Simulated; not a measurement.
# Al2W2O8, PBE: a self-consistent calculation at fixed positions

Program: an electronic-structure code (development build), plane waves with its own PAW datasets. The cell is a slab in vacuum. It was generated, and needn't be a real material.

## Input

Lengths are in Å, energies in eV and positions fractional. Keys for the starting density, mixing and convergence are left out.

```yaml
crystal:
  lattice:
    - [5.267901, 0.0, 0.0]
    - [2.347539, 4.820284, 0.0]
    - [0.0, 0.0, 18.76613825]
  atoms:
    - { symbol: Al, position: [0.259221, 0.276869, 0.47867475] }
    - { symbol: Al, position: [0.750875, 0.758712, 0.47250541] }
    - { symbol: W, position: [0.767029, 0.274288, 0.59317152] }
    - { symbol: W, position: [0.220602, 0.816904, 0.59933291] }
    - { symbol: O, position: [0.388008, 0.933984, 0.52618194] }
    - { symbol: O, position: [0.103447, 0.606444, 0.42568636] }
    - { symbol: O, position: [0.609781, 0.091035, 0.42804422] }
    - { symbol: O, position: [0.927552, 0.403744, 0.52356674] }
    - { symbol: O, position: [0.11124, 0.123658, 0.40937284] }
    - { symbol: O, position: [0.891526, 0.902866, 0.54610092] }
    - { symbol: O, position: [0.417197, 0.434842, 0.55333716] }
    - { symbol: O, position: [0.599746, 0.597406, 0.40066709] }
kpoints:
  mp_grid: { grid: [4, 4, 1], shift: [0.0, 0.5, 0.0] }
magnetization:
  spin_polarized: false
scf:
  occupations: { method: fermi_dirac }
hamiltonian:
  pseudopotentials: { kind: paw }
  xc: pbe
basis:
  ecutwfc: 420
efield:
  axis: 3
  dipole_correction: true
  amplitude: 0.138
```

## Result

- Free energy: -26371.3215 eV per cell, -2197.6101 eV per atom (its zero depends on the PAW datasets)
- Energy extrapolated to zero smearing: -26371.1433 eV per cell
- Valence electrons: 82
- k-points at the start of the run: 8
- Spin: not polarised

Electrons near each atom are the smooth valence density's integral over a sphere (radii in Å: Al 1.40, W 1.40, O 0.95). The spheres may overlap, only waves up to 11 Å⁻¹ are summed, and the values aren't ionic charges.

| Atom | Electrons |
|---|---|
| Al 1 | 4.09 |
| Al 2 | 3.79 |
| W 3 | 13.09 |
| W 4 | 12.89 |
| O 5 | 5.79 |
| O 6 | 5.51 |
| O 7 | 5.54 |
| O 8 | 5.86 |
| O 9 | 5.26 |
| O 10 | 5.83 |
| O 11 | 5.85 |
| O 12 | 5.23 |

Long-wave Fourier components of the smooth valence density, as its integral over the cell times exp(-iG·r), in electrons:

| h k l | d, Å | Re | Im |
|---|---|---|---|
| 0 0 1 | 18.766 | -71.7 | 8.01 |
| 0 0 2 | 9.383 | 45.5 | -12.6 |
| 0 0 3 | 6.255 | -14.1 | 12.9 |
| 0 1 0 | 4.820 | 2.34 | -1.08 |
| 1 0 0 | 4.736 | 3.19 | -0.42 |
| 0 0 4 | 4.691 | -11.6 | -10.9 |
| 0 1 1 | 4.669 | -1.87 | 3.03 |
| 0 1 -1 | 4.669 | -2.21 | -0.70 |
| 1 0 1 | 4.592 | -2.38 | 1.96 |
| 1 0 -1 | 4.592 | -3.19 | -1.42 |
| 1 1 0 | 4.505 | 16.1 | -4.65 |
| 1 1 1 | 4.381 | -11.7 | 15.4 |
| 1 1 -1 | 4.381 | -12.7 | -8.80 |
| 0 1 2 | 4.288 | 0.96 | -3.97 |

This state isn't known to be the ground state.
